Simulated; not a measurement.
# Ag3Tb, LDA: a self-consistent calculation at fixed positions

Program: an electronic-structure code (development build), plane waves with its own PAW datasets. The cell is a known structure type with other elements put in, at an estimated volume. It was generated, and needn't be a real material.

## Input

Lengths are in Å, energies in eV and positions fractional. Keys for the starting density, mixing and convergence are left out.

```yaml
crystal:
  lattice:
    - [4.22059596, 0.0, 0.0]
    - [0.0, 4.22059596, 0.0]
    - [0.0, 0.0, 4.22059596]
  atoms:
    - { symbol: Ag, position: [0.0, 0.5, 0.5] }
    - { symbol: Ag, position: [0.5, 0.0, 0.5] }
    - { symbol: Ag, position: [0.5, 0.5, 0.0] }
    - { symbol: Tb, position: [0.0, 0.0, 0.0] }
kpoints:
  mp_grid: { grid: [4, 4, 4], shift: [0.5, 0.5, 0.5] }
magnetization:
  spin_polarized: false
scf:
  occupations: { method: fermi_dirac }
  lower_state_search: "off"
hamiltonian:
  pseudopotentials: { kind: paw }
  xc: lda
basis:
  ecutwfc: 420
```

## Result

- Free energy: -32103.7507 eV per cell, -8025.9377 eV per atom (its zero depends on the PAW datasets)
- Energy extrapolated to zero smearing: -32103.3127 eV per cell
- Valence electrons: 76
- k-points at the start of the run: 4
- Spin: not polarised

Electrons near each atom are the smooth valence density's integral over a sphere (radii in Å: Ag 1.40, Tb 1.40). The spheres may overlap, only waves up to 11 Å⁻¹ are summed, and the values aren't ionic charges.

| Atom | Electrons |
|---|---|
| Ag 1 | 18.16 |
| Ag 2 | 18.16 |
| Ag 3 | 18.16 |
| Tb 4 | 17.01 |

Long-wave Fourier components of the smooth valence density, as its integral over the cell times exp(-iG·r), in electrons:

| h k l | d, Å | Re | Im |
|---|---|---|---|
| 0 0 1 | 4.221 | -0.92 | 0.00 |
| 0 1 0 | 4.221 | -0.92 | 0.00 |
| 1 0 0 | 4.221 | -0.92 | 0.00 |
| 0 1 1 | 2.984 | -0.92 | 0.00 |
| 0 1 -1 | 2.984 | -0.92 | 0.00 |
| 1 0 1 | 2.984 | -0.92 | 0.00 |
| 1 0 -1 | 2.984 | -0.92 | 0.00 |
| 1 1 0 | 2.984 | -0.92 | 0.00 |
| 1 -1 0 | 2.984 | -0.92 | 0.00 |
| 1 1 1 | 2.437 | 41.2 | 0.00 |
| 1 1 -1 | 2.437 | 41.2 | 0.00 |
| 1 -1 1 | 2.437 | 41.2 | 0.00 |
| 1 -1 -1 | 2.437 | 41.2 | 0.00 |
| 0 0 2 | 2.110 | 35.1 | 0.00 |

This state isn't known to be the ground state.
